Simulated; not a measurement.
# Ge3C2Tm2, a composed functional: a self-consistent calculation at fixed positions

Program: an electronic-structure code (development build), plane waves with its own PAW datasets. The cell is a known structure type with other elements put in, at an estimated volume. It was generated, and needn't be a real material.

## Input

Lengths are in Å, energies in eV and positions fractional. Keys for the starting density, mixing and convergence are left out.

```yaml
crystal:
  lattice:
    - [3.787507, 0.0, 0.0]
    - [1.893753, -7.655658, 0.0]
    - [0.0, 0.0, -4.038895]
  atoms:
    - { symbol: Ge, position: [0.0, 0.0, 0.0] }
    - { symbol: C, position: [0.1048, 0.7904, 0.0] }
    - { symbol: C, position: [0.8952, 0.2096, 0.0] }
    - { symbol: Ge, position: [0.2175, 0.565, 0.0] }
    - { symbol: Ge, position: [0.7825, 0.435, 0.0] }
    - { symbol: Tm, position: [0.36452, 0.27096, 0.5] }
    - { symbol: Tm, position: [0.63548, 0.72904, 0.5] }
kpoints:
  mp_grid: { grid: [5, 3, 5], shift: [0.5, 0.0, 0.0] }
magnetization:
  spin_polarized: false
scf:
  occupations: { method: fermi_dirac }
  lower_state_search: "off"
hamiltonian:
  pseudopotentials: { kind: paw }
  xc:
    exchange: { pbe: { weight: 1.0, kappa: 0.853, mu: 0.1567 } }
    correlation: pbe
basis:
  ecutwfc: 420
```

## Result

- Free energy: -38941.7924 eV per cell, -5563.1132 eV per atom (its zero depends on the PAW datasets)
- Energy extrapolated to zero smearing: -38941.4582 eV per cell
- Valence electrons: 96
- k-points at the start of the run: 24
- Spin: not polarised

Electrons near each atom are the smooth valence density's integral over a sphere (radii in Å: Ge 1.40, C 1.06, Tm 1.40). The spheres may overlap, only waves up to 11 Å⁻¹ are summed, and the values aren't ionic charges.

| Atom | Electrons |
|---|---|
| Ge 1 | 14.37 |
| C 2 | 4.37 |
| C 3 | 4.37 |
| Ge 4 | 14.24 |
| Ge 5 | 14.24 |
| Tm 6 | 20.93 |
| Tm 7 | 20.93 |

Long-wave Fourier components of the smooth valence density, as its integral over the cell times exp(-iG·r), in electrons:

| h k l | d, Å | Re | Im |
|---|---|---|---|
| 0 1 0 | 7.656 | -14.7 | 0.00 |
| 0 0 1 | 4.039 | 3.06 | 0.00 |
| 0 2 0 | 3.828 | -13.7 | 0.00 |
| 1 0 0 | 3.677 | -3.47 | 0.00 |
| 1 1 0 | 3.677 | -3.47 | 0.00 |
| 0 1 1 | 3.572 | -2.86 | 0.00 |
| 0 1 -1 | 3.572 | -2.86 | 0.00 |
| 1 2 0 | 3.042 | 23.1 | 0.00 |
| 1 -1 0 | 3.042 | 23.1 | 0.00 |
| 0 2 1 | 2.778 | 47.0 | 0.00 |
| 0 2 -1 | 2.778 | 47.0 | 0.00 |
| 1 0 1 | 2.719 | 35.8 | 0.00 |
| 1 0 -1 | 2.719 | 35.8 | 0.00 |
| 1 1 1 | 2.719 | 35.8 | 0.00 |

This state isn't known to be the ground state.
